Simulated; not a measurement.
# Rb2I6Pt, r2SCAN: a self-consistent calculation at fixed positions

Program: an electronic-structure code (development build), plane waves with its own PAW datasets. The cell is strained, with displaced atoms. It was generated, and needn't be a real material.

## Input

Lengths are in Å, energies in eV and positions fractional. Keys for the starting density, mixing and convergence are left out.

```yaml
crystal:
  lattice:
    - [-0.021921, 5.414811, 5.454929]
    - [5.488356, 0.005503, 5.427505]
    - [5.440113, 5.339143, 0.053747]
  atoms:
    - { symbol: Rb, position: [0.246153, 0.24439, 0.254176] }
    - { symbol: Rb, position: [0.742099, 0.750976, 0.754069] }
    - { symbol: I, position: [0.230812, 0.242417, 0.766127] }
    - { symbol: I, position: [0.756603, 0.7634, 0.236774] }
    - { symbol: I, position: [0.759279, 0.23305, 0.242734] }
    - { symbol: I, position: [0.234942, 0.764216, 0.767714] }
    - { symbol: I, position: [0.240991, 0.752064, 0.242418] }
    - { symbol: I, position: [0.765707, 0.237313, 0.755435] }
    - { symbol: Pt, position: [0.999075, 0.003041, 0.001108] }
kpoints:
  mp_grid: { grid: [3, 3, 3], shift: [0.0, 0.5, 0.0] }
magnetization:
  spin_polarized: false
scf:
  occupations: { method: fermi_dirac }
  lower_state_search: "off"
hamiltonian:
  pseudopotentials: { kind: paw }
  xc: r2scan
basis:
  ecutwfc: 500
```

## Result

- Free energy: -64268.5127 eV per cell, -7140.9459 eV per atom (its zero depends on the PAW datasets)
- Energy extrapolated to zero smearing: -64268.5094 eV per cell
- Valence electrons: 138
- k-points at the start of the run: 14
- Spin: not polarised

Electrons near each atom are the smooth valence density's integral over a sphere (radii in Å: Rb 1.40, I 1.40, Pt 1.40). The spheres may overlap, only waves up to 11 Å⁻¹ are summed, and the values aren't ionic charges.

| Atom | Electrons |
|---|---|
| Rb 1 | 7.45 |
| Rb 2 | 7.45 |
| I 3 | 15.18 |
| I 4 | 15.15 |
| I 5 | 15.16 |
| I 6 | 15.16 |
| I 7 | 15.16 |
| I 8 | 15.16 |
| Pt 9 | 17.26 |

Long-wave Fourier components of the smooth valence density, as the integral over the cell of the density times exp(-iG·r), in electrons:

| h k l | d, Å | Re | Im |
|---|---|---|---|
| 1 0 0 | 6.308 | 22.6 | 0.18 |
| 1 1 1 | 6.274 | 22.4 | -0.27 |
| 0 1 0 | 6.264 | 22.3 | -0.25 |
| 0 0 1 | 6.191 | 22.0 | -0.21 |
| 0 1 1 | 5.475 | 30.4 | 0.80 |
| 1 1 0 | 5.414 | 30.2 | -0.39 |
| 1 0 1 | 5.373 | 30.0 | 0.68 |
| 1 -1 0 | 3.860 | -0.23 | 3.05 |
| 1 2 1 | 3.859 | -0.18 | 1.27 |
| 2 1 1 | 3.843 | -0.28 | -0.42 |
| 1 0 -1 | 3.840 | -0.12 | -2.21 |
| 1 1 2 | 3.810 | -0.26 | 0.02 |
| 0 1 -1 | 3.785 | -0.46 | 0.84 |
| 1 -1 -1 | 3.304 | 10.8 | 0.20 |

This state isn't known to be the ground state.
